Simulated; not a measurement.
# Ca2Ni2Ga4, a composed functional: a self-consistent calculation at fixed positions

Program: an electronic-structure code (development build), plane waves with its own PAW datasets. The cell matches entry 8103269 of the Crystallography Open Database, at 1.025 times its volume per atom.

## Input

Lengths are in Å, energies in eV and positions fractional. Keys for the starting density, mixing and convergence are left out.

```yaml
crystal:
  lattice:
    - [4.09186, 0.0, 0.0]
    - [2.04593, -5.225446, 0.0]
    - [0.0, 0.0, -7.017614]
  atoms:
    - { symbol: Ca, position: [0.4421, 0.1158, 0.25] }
    - { symbol: Ca, position: [0.5579, 0.8842, 0.75] }
    - { symbol: Ni, position: [0.2814, 0.4372, 0.75] }
    - { symbol: Ni, position: [0.7186, 0.5628, 0.25] }
    - { symbol: Ga, position: [0.1608, 0.6784, 0.4432] }
    - { symbol: Ga, position: [0.8392, 0.3216, 0.9432] }
    - { symbol: Ga, position: [0.8392, 0.3216, 0.5568] }
    - { symbol: Ga, position: [0.1608, 0.6784, 0.0568] }
kpoints:
  mp_grid: { grid: [3, 2, 2], shift: [0, 0, 0] }
magnetization:
  spin_polarized: false
scf:
  occupations: { method: gaussian, width: 0.0326 }
hamiltonian:
  pseudopotentials: { kind: paw }
  xc:
    exchange: hjs_pbesol
    correlation: pbesol
    exx: { coeff: 0.226, omega: 0.196 }
basis:
  ecutwfc: 420
```

## Result

The hybrid ran on the mesh above. Its free energy and density were then corrected to a 5×4×3 mesh, by adding the change that a PBEsol run showed between the two meshes.

- Free energy: -30245.0270 eV per cell, -3780.6284 eV per atom (its zero depends on the PAW datasets)
- Valence electrons: 108
- k-points at the start of the run: 8
- Spin: not polarised

Electrons near each atom are the smooth valence density's integral over a sphere (radii in Å: Ca 1.40, Ni 1.38, Ga 1.40). The spheres may overlap, only waves up to 11 Å⁻¹ are summed, and the values aren't ionic charges.

| Atom | Electrons |
|---|---|
| Ca 1 | 8.45 |
| Ca 2 | 8.45 |
| Ni 3 | 17.83 |
| Ni 4 | 17.83 |
| Ga 5 | 12.06 |
| Ga 6 | 12.06 |
| Ga 7 | 12.06 |
| Ga 8 | 12.06 |

Long-wave Fourier components of the smooth valence density, as its integral over the cell times exp(-iG·r), in electrons:

| h k l | d, Å | Re | Im |
|---|---|---|---|
| 0 1 0 | 5.225 | -38.2 | 0.00 |
| 0 1 1 | 4.191 | 15.9 | 0.00 |
| 0 1 -1 | 4.191 | -15.9 | 0.00 |
| 1 0 0 | 3.810 | 3.38 | 0.00 |
| 1 1 0 | 3.810 | 3.38 | 0.00 |
| 0 0 2 | 3.509 | -12.2 | 0.00 |
| 1 0 1 | 3.349 | 12.6 | 0.00 |
| 1 0 -1 | 3.349 | -12.6 | 0.00 |
| 1 1 1 | 3.349 | -12.6 | 0.00 |
| 1 1 -1 | 3.349 | 12.6 | 0.00 |
| 0 1 2 | 2.913 | 5.06 | 0.00 |
| 0 1 -2 | 2.913 | 5.06 | 0.00 |
| 1 2 0 | 2.652 | -23.8 | 0.00 |
| 1 -1 0 | 2.652 | -23.8 | 0.00 |

This state isn't known to be the ground state.
